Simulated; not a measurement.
# Ti2Ge2Dy2, r2SCAN: a self-consistent calculation at fixed positions

Program: an electronic-structure code (development build), plane waves with its own PAW datasets. The cell is strained, with displaced atoms. It was generated, and needn't be a real material.

## Input

Lengths are in Å, energies in eV and positions fractional. Keys for the starting density, mixing and convergence are left out.

```yaml
crystal:
  lattice:
    - [4.110315, -0.000448, 0.000353]
    - [-0.000448, 4.109915, -0.00012]
    - [0.000666, -0.000226, 7.748619]
  atoms:
    - { symbol: Ti, position: [0.736414, 0.266042, 0.998922], spin: 1.0 }
    - { symbol: Ti, position: [0.244855, 0.765059, 0.993438], spin: 1.0 }
    - { symbol: Ge, position: [0.246259, 0.226323, 0.255436], spin: 0.0 }
    - { symbol: Ge, position: [0.722361, 0.750017, 0.734685], spin: 0.0 }
    - { symbol: Dy, position: [0.2482, 0.200824, 0.64825], spin: 5.0 }
    - { symbol: Dy, position: [0.774346, 0.765181, 0.335451], spin: 5.0 }
kpoints:
  mp_grid: { grid: [5, 5, 3], shift: [0.0, 0.0, 0.0] }
magnetization:
  spin_polarized: true
scf:
  occupations: { method: fermi_dirac, width: 0.0556 }
hamiltonian:
  pseudopotentials: { kind: paw }
  xc: r2scan
basis:
  ecutwfc: 500
```

## Result

- Free energy: -34855.0062 eV per cell, -5809.1677 eV per atom (its zero depends on the PAW datasets)
- Energy extrapolated to zero smearing: -34854.9724 eV per cell
- Valence electrons: 92
- k-points at the start of the run: 38
- Spin: collinear
- Total spin moment of the cell: about 8.5 μB

Electrons near each atom are the smooth valence density's integral over a sphere (radii in Å: Ti 1.40, Ge 1.40, Dy 1.40). The spheres may overlap, only waves up to 11 Å⁻¹ are summed, and the values aren't ionic charges. The spin moments are the program's own, from other spheres that don't overlap.

| Atom | Electrons | Spin moment, μB |
|---|---|---|
| Ti 1 | 10.71 | -0.80 |
| Ti 2 | 10.73 | -0.78 |
| Ge 3 | 13.15 | 0.01 |
| Ge 4 | 13.14 | 0.00 |
| Dy 5 | 17.76 | 4.96 |
| Dy 6 | 17.78 | 4.94 |

Long-wave Fourier components of the smooth valence density, as its integral over the cell times exp(-iG·r), in electrons:

| h k l | d, Å | Re | Im |
|---|---|---|---|
| 0 0 1 | 7.749 | -0.01 | -0.57 |
| 1 0 0 | 4.110 | 0.29 | -0.37 |
| 0 1 0 | 4.110 | 7.71 | 0.79 |
| 0 0 2 | 3.874 | -16.0 | -1.69 |
| 1 0 1 | 3.631 | 0.93 | -3.23 |
| 0 1 -1 | 3.631 | -4.69 | -0.56 |
| 1 0 -1 | 3.631 | -3.86 | 4.47 |
| 0 1 1 | 3.631 | -2.04 | 0.89 |
| 1 -1 0 | 2.907 | 29.0 | -6.00 |
| 1 1 0 | 2.906 | -28.3 | -4.71 |
| 1 0 2 | 2.820 | -18.7 | -0.07 |
| 0 1 -2 | 2.819 | 16.2 | 0.02 |
| 0 1 2 | 2.819 | -22.3 | -4.73 |
| 1 0 -2 | 2.819 | 18.9 | -3.71 |

A later search on this cell and these settings reached a state 1.8 meV per atom lower, so the state above isn't the ground state. An open f shell has many self-consistent states, and a run often ends in a higher one.
